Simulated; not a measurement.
# RbScP2, PBE: a self-consistent calculation at fixed positions

Program: an electronic-structure code (development build), plane waves with its own PAW datasets. The cell is a known structure type with other elements put in, then strained and with its atoms displaced. It was generated, and needn't be a real material.

## Input

Lengths are in Å, energies in eV and positions fractional. Keys for the starting density, mixing and convergence are left out.

```yaml
crystal:
  lattice:
    - [1.877239, 3.343958, 0.19443]
    - [-1.810232, 3.305271, 0.13118]
    - [0.102383, -1.845715, 7.526493]
  atoms:
    - { symbol: Rb, position: [0.068359, 0.94348, 0.050369] }
    - { symbol: Sc, position: [0.493122, 0.504836, 0.48909] }
    - { symbol: P, position: [0.258375, 0.159092, 0.681374] }
    - { symbol: P, position: [0.737059, 0.722888, 0.334844] }
kpoints:
  mp_grid: { grid: [6, 6, 3], shift: [0.5, 0.5, 0.0] }
magnetization:
  spin_polarized: false
scf:
  occupations: { method: fermi_dirac }
  lower_state_search: "off"
hamiltonian:
  pseudopotentials: { kind: paw }
  xc: pbe
basis:
  ecutwfc: 420
```

## Result

- Free energy: -6914.8435 eV per cell, -1728.7109 eV per atom (its zero depends on the PAW datasets)
- Energy extrapolated to zero smearing: -6914.7920 eV per cell
- Valence electrons: 30
- k-points at the start of the run: 54
- Spin: not polarised

Electrons near each atom are the smooth valence density's integral over a sphere (radii in Å: Rb 1.40, Sc 1.40, P 1.39). The spheres may overlap, only waves up to 11 Å⁻¹ are summed, and the values aren't ionic charges.

| Atom | Electrons |
|---|---|
| Rb 1 | 7.53 |
| Sc 2 | 10.07 |
| P 3 | 4.32 |
| P 4 | 4.76 |

Long-wave Fourier components of the smooth valence density, as its integral over the cell times exp(-iG·r), in electrons:

| h k l | d, Å | Re | Im |
|---|---|---|---|
| 0 0 1 | 7.605 | -6.59 | -2.89 |
| 0 0 2 | 3.802 | 8.57 | -1.71 |
| 1 1 0 | 3.267 | 7.53 | -1.88 |
| 1 0 0 | 3.248 | -2.92 | -2.14 |
| 1 1 -1 | 3.234 | -0.89 | 2.09 |
| 0 1 0 | 3.173 | -1.72 | 2.18 |
| 0 1 -1 | 3.062 | 6.54 | 0.49 |
| 1 0 -1 | 3.062 | 7.52 | -0.90 |
| 1 0 1 | 2.917 | 12.3 | -2.15 |
| 1 1 1 | 2.813 | -0.86 | -1.23 |
| 0 1 1 | 2.811 | 12.1 | 1.08 |
| 1 1 -2 | 2.751 | 10.6 | 2.15 |
| 0 1 -2 | 2.595 | -2.11 | 4.52 |
| 1 0 -2 | 2.555 | -0.20 | 1.37 |

This state isn't known to be the ground state.
